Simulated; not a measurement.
# PdCs2B6, a composed functional: a self-consistent calculation at fixed positions

Program: an electronic-structure code (development build), plane waves with its own PAW datasets. The cell is a known structure type with other elements put in, at an estimated volume. It was generated, and needn't be a real material.

## Input

Lengths are in Å, energies in eV and positions fractional. Keys for the starting density, mixing and convergence are left out.

```yaml
crystal:
  lattice:
    - [0.0, 4.149449, 4.149449]
    - [4.149449, 0.0, 4.149449]
    - [4.149449, 4.149449, 0.0]
  atoms:
    - { symbol: Pd, position: [0.0, 0.0, 0.0] }
    - { symbol: Cs, position: [0.25, 0.25, 0.25] }
    - { symbol: Cs, position: [0.75, 0.75, 0.75] }
    - { symbol: B, position: [0.76201, 0.23799, 0.23799] }
    - { symbol: B, position: [0.23799, 0.76201, 0.23799] }
    - { symbol: B, position: [0.23799, 0.76201, 0.76201] }
    - { symbol: B, position: [0.76201, 0.23799, 0.76201] }
    - { symbol: B, position: [0.23799, 0.23799, 0.76201] }
    - { symbol: B, position: [0.76201, 0.76201, 0.23799] }
kpoints:
  mp_grid: { grid: [4, 4, 4], shift: [0.0, 0.0, 0.0] }
magnetization:
  spin_polarized: false
scf:
  occupations: { method: gaussian, width: 0.0574 }
  lower_state_search: "off"
hamiltonian:
  pseudopotentials: { kind: paw }
  xc: { exchange: { rpw86: 0.57, rpbe: 0.43 }, correlation: pbe }
basis:
  ecutwfc: 420
```

## Result

- Free energy: -19338.5194 eV per cell, -2148.7244 eV per atom (its zero depends on the PAW datasets)
- Energy extrapolated to zero smearing: -19338.5152 eV per cell
- Valence electrons: 54
- k-points at the start of the run: 8
- Spin: not polarised

Electrons near each atom are the smooth valence density's integral over a sphere (radii in Å: Pd 1.40, Cs 1.40, B 1.15). The spheres may overlap, only waves up to 11 Å⁻¹ are summed, and the values aren't ionic charges.

| Atom | Electrons |
|---|---|
| Pd 1 | 18.58 |
| Cs 2 | 6.83 |
| Cs 3 | 6.83 |
| B 4 | 2.44 |
| B 5 | 2.44 |
| B 6 | 2.44 |
| B 7 | 2.44 |
| B 8 | 2.44 |
| B 9 | 2.44 |

Long-wave Fourier components of the smooth valence density, as its integral over the cell times exp(-iG·r), in electrons:

| h k l | d, Å | Re | Im |
|---|---|---|---|
| 0 0 1 | 4.791 | 15.7 | 0.00 |
| 0 1 0 | 4.791 | 15.7 | 0.00 |
| 1 0 0 | 4.791 | 15.7 | 0.00 |
| 1 1 1 | 4.791 | 15.7 | 0.00 |
| 0 1 1 | 4.149 | 8.26 | 0.00 |
| 1 0 1 | 4.149 | 8.26 | 0.00 |
| 1 1 0 | 4.149 | 8.26 | 0.00 |
| 0 1 -1 | 2.934 | 14.7 | 0.00 |
| 1 0 -1 | 2.934 | 14.7 | 0.00 |
| 1 1 2 | 2.934 | 14.7 | 0.00 |
| 1 2 1 | 2.934 | 14.7 | 0.00 |
| 1 -1 0 | 2.934 | 14.7 | 0.00 |
| 2 1 1 | 2.934 | 14.7 | 0.00 |
| 0 1 2 | 2.502 | 9.61 | 0.00 |

This state isn't known to be the ground state.
